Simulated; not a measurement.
# Re2Rb2Mn2, a composed functional: a self-consistent calculation at fixed positions

Program: an electronic-structure code (development build), plane waves with its own PAW datasets. The cell is a known structure type with other elements put in, at an estimated volume. It was generated, and needn't be a real material.

## Input

Lengths are in Å, energies in eV and positions fractional. Keys for the starting density, mixing and convergence are left out.

```yaml
crystal:
  lattice:
    - [4.45218065, 0.0, 0.0]
    - [0.0, 4.45218065, 0.0]
    - [0.0, 0.0, 7.96235644]
  atoms:
    - { symbol: Re, position: [0.0, 0.5, 0.178], spin: 2.0 }
    - { symbol: Re, position: [0.5, 0.0, 0.822], spin: 2.0 }
    - { symbol: Rb, position: [0.0, 0.5, 0.646] }
    - { symbol: Rb, position: [0.5, 0.0, 0.354] }
    - { symbol: Mn, position: [0.0, 0.0, 0.0], spin: 4.5 }
    - { symbol: Mn, position: [0.5, 0.5, 0.0], spin: 4.5 }
kpoints:
  mp_grid: { grid: [4, 4, 3], shift: [0, 0, 0] }
magnetization:
  spin_polarized: true
scf:
  occupations: { method: gaussian, width: 0.0203 }
hamiltonian:
  pseudopotentials: { kind: paw }
  xc:
    exchange: pbe
    correlation: pbe
    exx: [{ coeff: 0.153, omega: 0.447 }, { coeff: 0.115 }]
basis:
  ecutwfc: 420
```

## Result

- Free energy: -36060.6932 eV per cell, -6010.1155 eV per atom (its zero depends on the PAW datasets)
- Energy extrapolated to zero smearing: -36060.6932 eV per cell
- Valence electrons: 78
- k-points at the start of the run: 12
- Spin: collinear
- Total spin moment of the cell: about 3.0 μB

Electrons near each atom are the smooth valence density's integral over a sphere (radii in Å: Re 1.40, Rb 1.40, Mn 1.40). The spheres may overlap, only waves up to 11 Å⁻¹ are summed, and the values aren't ionic charges. The spin moments are the program's own, from other spheres that don't overlap.

| Atom | Electrons | Spin moment, μB |
|---|---|---|
| Re 1 | 13.42 | -1.89 |
| Re 2 | 13.42 | -1.89 |
| Rb 3 | 7.52 | -0.03 |
| Rb 4 | 7.52 | -0.03 |
| Mn 5 | 14.26 | 3.87 |
| Mn 6 | 14.26 | 3.87 |

Long-wave Fourier components of the smooth valence density, as its integral over the cell times exp(-iG·r), in electrons:

| h k l | d, Å | Re | Im |
|---|---|---|---|
| 0 0 1 | 7.962 | 30.7 | 0.00 |
| 0 0 2 | 3.981 | 7.99 | 0.00 |
| 0 1 1 | 3.886 | 0.00 | 9.79 |
| 0 1 -1 | 3.886 | 0.00 | -9.79 |
| 1 0 1 | 3.886 | 0.00 | -9.79 |
| 1 0 -1 | 3.886 | 0.00 | 9.79 |
| 1 1 0 | 3.148 | -4.73 | 0.00 |
| 1 -1 0 | 3.148 | -4.73 | 0.00 |
| 0 1 2 | 2.968 | 0.00 | 20.8 |
| 0 1 -2 | 2.968 | 0.00 | -20.8 |
| 1 0 2 | 2.968 | 0.00 | -20.8 |
| 1 0 -2 | 2.968 | 0.00 | 20.8 |
| 1 1 1 | 2.928 | 18.2 | 0.00 |
| 1 1 -1 | 2.928 | 18.2 | 0.00 |

This state isn't known to be the ground state.
